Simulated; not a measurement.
# Fe2Cl2O2, revPBE +U with spin-orbit coupling: a self-consistent calculation at fixed positions

Program: an electronic-structure code (development build), plane waves with its own PAW datasets. The cell matches entry 2106381 of the Crystallography Open Database, at 1.031 times its volume per atom.

## Input

Lengths are in Å, energies in eV and positions fractional. Keys for the starting density, mixing and convergence are left out.

```yaml
crystal:
  lattice:
    - [3.818229, 0.0, 0.0]
    - [0.0, 7.997067, 0.0]
    - [0.0, 0.0, 3.335394]
  atoms:
    - { symbol: Fe, position: [0.25, 0.11568, 0.75], spin: 4, spin_axis: [0.0, 0.0, 1.0] }
    - { symbol: Fe, position: [0.75, 0.88432, 0.25], spin: 4, spin_axis: [0.0, 0.0, 1.0] }
    - { symbol: Cl, position: [0.25, 0.33003, 0.25] }
    - { symbol: Cl, position: [0.75, 0.66997, 0.75] }
    - { symbol: O, position: [0.25, 0.95168, 0.25] }
    - { symbol: O, position: [0.75, 0.04832, 0.75] }
kpoints:
  mp_grid: { grid: [5, 3, 5], shift: [0.5, 0.0, 0.5] }
magnetization:
  noncollinear: true
  spin_orbit: true
scf:
  occupations: { method: fermi_dirac }
hamiltonian:
  pseudopotentials: { kind: paw_fr }
  xc: revpbe
  hubbard:
    projectors: all-electron-ortho-atomic
    sites: [{ species: Fe, l: d, u_eff: 5.46 }]
basis:
  ecutwfc: 420
```

## Result

- Free energy: -12267.0310 eV per cell, -2044.5052 eV per atom (its zero depends on the PAW datasets)
- Energy extrapolated to zero smearing: -12267.0310 eV per cell
- Valence electrons: 58
- k-points at the start of the run: 75 (the crystal's symmetry wasn't imposed)
- Spin: spinor wavefunctions
- Total spin moment of the cell: about (0.0, 0.0, 0.0) μB

Electrons near each atom are the smooth valence density's integral over a sphere (radii in Å: Fe 1.40, Cl 1.28, O 0.95). The spheres may overlap, only waves up to 11 Å⁻¹ are summed, and the values aren't ionic charges. The spin moments are the program's own, under a smooth weight round each atom that overlaps its neighbours', so an atom can show some of a neighbour's spin and they needn't add up to the total.

| Atom | Electrons | Spin moment (x, y, z), μB |
|---|---|---|
| Fe 1 | 15.44 | 4.01, -0.04, -0.01 |
| Fe 2 | 15.44 | -4.01, 0.04, -0.01 |
| Cl 3 | 6.26 | 0.21, 0.00, 0.00 |
| Cl 4 | 6.26 | -0.21, 0.00, 0.00 |
| O 5 | 5.74 | -0.13, 0.00, 0.00 |
| O 6 | 5.74 | 0.13, 0.00, 0.00 |

Eigenvalues of the Hubbard occupation matrices (spin and orbital together):

- Fe 1 3d: 0.06 0.07 0.08 0.28 0.32 0.99 0.99 1.00 1.00 1.00
- Fe 2 3d: 0.06 0.07 0.08 0.28 0.32 0.99 0.99 1.00 1.00 1.00

Long-wave Fourier components of the smooth valence density, as its integral over the cell times exp(-iG·r), in electrons:

| h k l | d, Å | Re | Im |
|---|---|---|---|
| 0 1 0 | 7.997 | 27.2 | 0.00 |
| 0 2 0 | 3.998 | 6.26 | 0.00 |
| 1 1 0 | 3.446 | -20.2 | 0.00 |
| 1 -1 0 | 3.446 | 20.2 | 0.00 |
| 0 1 1 | 3.078 | 11.2 | 0.00 |
| 0 1 -1 | 3.078 | -11.2 | 0.00 |
| 1 2 0 | 2.761 | -11.1 | 0.00 |
| 1 -2 0 | 2.761 | 11.1 | 0.00 |
| 0 3 0 | 2.666 | -0.98 | 0.00 |
| 0 2 1 | 2.561 | 29.2 | 0.00 |
| 0 2 -1 | 2.561 | -29.2 | 0.00 |
| 1 0 1 | 2.512 | 6.89 | 0.00 |
| 1 0 -1 | 2.512 | -6.89 | 0.00 |
| 1 1 1 | 2.397 | 9.44 | 0.00 |

This state isn't known to be the ground state.
